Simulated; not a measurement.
# Ca2Ni2Ge2H2, a composed functional: a self-consistent calculation at fixed positions

Program: an electronic-structure code (development build), plane waves with its own PAW datasets. The cell is strained, with displaced atoms. It was generated, and needn't be a real material.

## Input

Lengths are in Å, energies in eV and positions fractional. Keys for the starting density, mixing and convergence are left out.

```yaml
crystal:
  lattice:
    - [3.882463, -0.071564, -0.220254]
    - [-0.071564, 3.814048, -0.082482]
    - [-0.427327, -0.160027, 7.674912]
  atoms:
    - { symbol: Ca, position: [0.226987, 0.245289, 0.148426] }
    - { symbol: Ca, position: [0.73425, 0.732479, 0.843855] }
    - { symbol: Ni, position: [0.750587, 0.250253, 0.50033] }
    - { symbol: Ni, position: [0.257752, 0.759465, 0.495377] }
    - { symbol: Ge, position: [0.251953, 0.249079, 0.667769] }
    - { symbol: Ge, position: [0.740879, 0.745636, 0.343327] }
    - { symbol: H, position: [0.76967, 0.234617, 0.000331] }
    - { symbol: H, position: [0.254987, 0.748698, 0.997892] }
kpoints:
  mp_grid: { grid: [5, 5, 3], shift: [0.5, 0.0, 0.5] }
magnetization:
  spin_polarized: false
scf:
  occupations: { method: gaussian, width: 0.0186 }
  lower_state_search: "off"
hamiltonian:
  pseudopotentials: { kind: paw }
  xc:
    exchange: { pbe: { weight: 1.0, kappa: 1.172, mu: 0.2031 } }
    correlation: lda
total_charge: 1
basis:
  ecutwfc: 420
```

## Result

- Free energy: -24103.6260 eV per cell, -3012.9533 eV per atom (its zero depends on the PAW datasets)
- Energy extrapolated to zero smearing: -24103.6257 eV per cell
- Valence electrons: 85
- k-points at the start of the run: 38
- Spin: not polarised

Electrons near each atom are the smooth valence density's integral over a sphere (radii in Å: Ca 1.40, Ni 1.38, Ge 1.40, H 0.66). The spheres may overlap, only waves up to 11 Å⁻¹ are summed, and the values aren't ionic charges.

| Atom | Electrons |
|---|---|
| Ca 1 | 8.49 |
| Ca 2 | 8.49 |
| Ni 3 | 17.98 |
| Ni 4 | 17.97 |
| Ge 5 | 13.24 |
| Ge 6 | 13.34 |
| H 7 | 0.72 |
| H 8 | 0.70 |

Long-wave Fourier components of the smooth valence density, as its integral over the cell times exp(-iG·r), in electrons:

| h k l | d, Å | Re | Im |
|---|---|---|---|
| 0 0 1 | 7.632 | -35.7 | 0.28 |
| 1 0 0 | 3.862 | -1.08 | 0.04 |
| 0 0 2 | 3.816 | 17.5 | 1.31 |
| 0 1 0 | 3.809 | 0.17 | -0.08 |
| 1 0 -1 | 3.615 | -5.83 | -0.01 |
| 0 1 -1 | 3.472 | -8.89 | -0.39 |
| 0 1 1 | 3.348 | 7.02 | -1.30 |
| 1 0 1 | 3.299 | 8.34 | -1.66 |
| 1 0 -2 | 2.883 | 26.0 | 2.40 |
| 1 -1 0 | 2.769 | 1.20 | 0.75 |
| 0 1 -2 | 2.760 | 28.2 | 1.56 |
| 1 1 0 | 2.658 | -0.85 | -4.13 |
| 1 -1 -1 | 2.644 | 19.5 | -0.28 |
| 0 1 2 | 2.636 | -25.1 | -0.25 |

This state isn't known to be the ground state.
